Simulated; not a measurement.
# K3SiF6, a composed functional: a self-consistent calculation at fixed positions

Program: an electronic-structure code (development build), plane waves with its own PAW datasets. The cell is a known structure type with other elements put in, at an estimated volume. It was generated, and needn't be a real material.

## Input

Lengths are in Å, energies in eV and positions fractional. Keys for the starting density, mixing and convergence are left out.

```yaml
crystal:
  lattice:
    - [0.0, 4.330456, 4.330456]
    - [4.330456, 0.0, 4.330456]
    - [4.330456, 4.330456, 0.0]
  atoms:
    - { symbol: K, position: [0.25, 0.25, 0.25] }
    - { symbol: K, position: [0.75, 0.75, 0.75] }
    - { symbol: K, position: [0.0, 0.0, 0.0] }
    - { symbol: Si, position: [0.5, 0.5, 0.5] }
    - { symbol: F, position: [0.7098, 0.2902, 0.2902] }
    - { symbol: F, position: [0.2902, 0.7098, 0.2902] }
    - { symbol: F, position: [0.2902, 0.7098, 0.7098] }
    - { symbol: F, position: [0.7098, 0.2902, 0.7098] }
    - { symbol: F, position: [0.2902, 0.2902, 0.7098] }
    - { symbol: F, position: [0.7098, 0.7098, 0.2902] }
kpoints:
  mp_grid: { grid: [4, 4, 4], shift: [0.0, 0.0, 0.0] }
magnetization:
  spin_polarized: false
scf:
  occupations: { method: fermi_dirac }
  lower_state_search: "off"
hamiltonian:
  pseudopotentials: { kind: paw }
  xc: { exchange: { b88: 0.33, rpw86: 0.67 }, correlation: pbe }
basis:
  ecutwfc: 420
```

## Result

- Free energy: -10188.9951 eV per cell, -1018.8995 eV per atom (its zero depends on the PAW datasets)
- Energy extrapolated to zero smearing: -10188.9616 eV per cell
- Valence electrons: 73
- k-points at the start of the run: 8
- Spin: not polarised

Electrons near each atom are the smooth valence density's integral over a sphere (radii in Å: K 1.40, Si 1.40, F 0.96). The spheres may overlap, only waves up to 11 Å⁻¹ are summed, and the values aren't ionic charges.

| Atom | Electrons |
|---|---|
| K 1 | 7.81 |
| K 2 | 7.81 |
| K 3 | 7.93 |
| Si 4 | 5.45 |
| F 5 | 6.74 |
| F 6 | 6.74 |
| F 7 | 6.74 |
| F 8 | 6.74 |
| F 9 | 6.74 |
| F 10 | 6.74 |

Long-wave Fourier components of the smooth valence density, as its integral over the cell times exp(-iG·r), in electrons:

| h k l | d, Å | Re | Im |
|---|---|---|---|
| 0 0 1 | 5.000 | -4.93 | 0.00 |
| 0 1 0 | 5.000 | -4.93 | 0.00 |
| 1 0 0 | 5.000 | -4.93 | 0.00 |
| 1 1 1 | 5.000 | -4.93 | 0.00 |
| 0 1 1 | 4.330 | 9.55 | 0.00 |
| 1 0 1 | 4.330 | 9.55 | 0.00 |
| 1 1 0 | 4.330 | 9.55 | 0.00 |
| 0 1 -1 | 3.062 | 7.96 | 0.00 |
| 1 0 -1 | 3.062 | 7.96 | 0.00 |
| 1 1 2 | 3.062 | 7.96 | 0.00 |
| 1 2 1 | 3.062 | 7.96 | 0.00 |
| 1 -1 0 | 3.062 | 7.96 | 0.00 |
| 2 1 1 | 3.062 | 7.96 | 0.00 |
| 0 1 2 | 2.611 | 5.80 | 0.00 |

This state isn't known to be the ground state.
